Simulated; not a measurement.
# CsClO4, a composed functional: a self-consistent calculation at fixed positions

Program: an electronic-structure code (development build), plane waves with its own PAW datasets. The cell is strained, with displaced atoms. It was generated, and needn't be a real material.

## Input

Lengths are in Å, energies in eV and positions fractional. Keys for the starting density, mixing and convergence are left out.

```yaml
crystal:
  lattice:
    - [0.034607, 3.973195, 4.09285]
    - [4.067495, 0.032171, 4.095286]
    - [4.009604, 3.91774, 0.090062]
  atoms:
    - { symbol: Cs, position: [0.526902, 0.517926, 0.515605] }
    - { symbol: Cl, position: [0.98262, 0.98983, 0.009356] }
    - { symbol: O, position: [0.161801, 0.161192, 0.076735] }
    - { symbol: O, position: [0.598766, 0.142544, 0.157445] }
    - { symbol: O, position: [0.08745, 0.160105, 0.604654] }
    - { symbol: O, position: [0.159661, 0.619157, 0.137757] }
kpoints:
  mp_grid: { grid: [4, 4, 4], shift: [0.5, 0.5, 0.0] }
magnetization:
  spin_polarized: false
scf:
  occupations: { method: fermi_dirac }
  lower_state_search: "off"
hamiltonian:
  pseudopotentials: { kind: paw }
  xc: { exchange: { rpw86: 0.63, slater: 0.37 }, correlation: lyp }
basis:
  ecutwfc: 420
```

## Result

- Free energy: -8932.3276 eV per cell, -1488.7213 eV per atom (its zero depends on the PAW datasets)
- Energy extrapolated to zero smearing: -8932.2813 eV per cell
- Valence electrons: 40
- k-points at the start of the run: 32
- Spin: not polarised

Electrons near each atom are the smooth valence density's integral over a sphere (radii in Å: Cs 1.40, Cl 1.28, O 0.95). The spheres may overlap, only waves up to 11 Å⁻¹ are summed, and the values aren't ionic charges.

| Atom | Electrons |
|---|---|
| Cs 1 | 6.66 |
| Cl 2 | 6.55 |
| O 3 | 5.27 |
| O 4 | 5.38 |
| O 5 | 5.35 |
| O 6 | 5.41 |

Long-wave Fourier components of the smooth valence density, as its integral over the cell times exp(-iG·r), in electrons:

| h k l | d, Å | Re | Im |
|---|---|---|---|
| 1 1 1 | 4.677 | 7.33 | 9.45 |
| 0 1 0 | 4.627 | 4.43 | -8.59 |
| 1 0 0 | 4.625 | 5.20 | -7.23 |
| 0 0 1 | 4.540 | 6.13 | -7.35 |
| 1 1 0 | 4.048 | 7.29 | -0.27 |
| 0 1 1 | 4.020 | 8.44 | -0.77 |
| 1 0 1 | 3.929 | 5.97 | -1.09 |
| 1 2 1 | 2.886 | 5.38 | 0.40 |
| 2 1 1 | 2.851 | 4.41 | 0.44 |
| 1 0 -1 | 2.820 | 4.87 | -4.32 |
| 1 -1 0 | 2.819 | 4.97 | 1.70 |
| 1 1 2 | 2.801 | 4.60 | -5.53 |
| 0 1 -1 | 2.788 | 4.72 | -0.41 |
| 2 2 1 | 2.462 | -0.51 | 9.66 |

This state isn't known to be the ground state.
